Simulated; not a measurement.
# CO2SH2, PBE: a self-consistent calculation at fixed positions

Program: an electronic-structure code (development build), plane waves with its own PAW datasets. The system is an isolated atom, molecule or cluster in a periodic box.

## Input

Lengths are in Å, energies in eV and positions fractional. Keys for the starting density, mixing and convergence are left out.

```yaml
crystal:
  lattice:
    - [9.212746, 0.0, 0.0]
    - [0.0, 11.151242, 0.0]
    - [0.0, 0.0, 11.455042]
  atoms:
    - { symbol: C, position: [0.50436403, 0.448510629, 0.577317421] }
    - { symbol: O, position: [0.438662827, 0.477771576, 0.468834231] }
    - { symbol: S, position: [0.561337173, 0.522052786, 0.372904835] }
    - { symbol: O, position: [0.509886693, 0.527364802, 0.647204316] }
    - { symbol: H, position: [0.549941268, 0.362407095, 0.583651714] }
    - { symbol: H, position: [0.51496738, 0.637592905, 0.352795684] }
kpoints:
  mp_grid: { grid: [1, 1, 1], shift: [0.0, 0.0, 0.0] }
magnetization:
  spin_polarized: false
scf:
  occupations: { method: fixed }
  lower_state_search: "off"
hamiltonian:
  pseudopotentials: { kind: paw }
  xc: pbe
basis:
  ecutwfc: 420
```

## Result

- Free energy: -2316.6163 eV per cell, -386.1027 eV per atom (its zero depends on the PAW datasets)
- Valence electrons: 24
- k-points at the start of the run: 1
- Spin: not polarised

Electrons near each atom are the smooth valence density's integral over a sphere (radii in Å: C 1.06, O 0.95, S 1.32, H 0.66). The spheres may overlap, only waves up to 11 Å⁻¹ are summed, and the values aren't ionic charges.

| Atom | Electrons |
|---|---|
| C 1 | 5.38 |
| O 2 | 5.90 |
| S 3 | 5.87 |
| O 4 | 5.95 |
| H 5 | 0.92 |
| H 6 | 0.74 |

Long-wave Fourier components of the smooth valence density, as its integral over the cell times exp(-iG·r), in electrons:

| h k l | d, Å | Re | Im |
|---|---|---|---|
| 0 0 1 | 11.455 | -18.0 | 1.05 |
| 0 1 0 | 11.151 | -22.1 | -0.14 |
| 1 0 0 | 9.213 | -21.7 | 0.65 |
| 0 1 1 | 7.990 | 17.4 | -0.33 |
| 0 1 -1 | 7.990 | 15.7 | 1.88 |
| 1 0 1 | 7.179 | 16.7 | -1.33 |
| 1 0 -1 | 7.179 | 15.7 | 1.70 |
| 1 1 0 | 7.102 | 19.5 | -0.31 |
| 1 -1 0 | 7.102 | 20.5 | -0.58 |
| 1 1 1 | 6.036 | -15.8 | 0.84 |
| 1 1 -1 | 6.036 | -13.3 | -2.94 |
| 1 -1 1 | 6.036 | -15.1 | 1.59 |
| 1 -1 -1 | 6.036 | -15.6 | -0.79 |
| 0 0 2 | 5.728 | 5.41 | -1.10 |

This state isn't known to be the ground state.
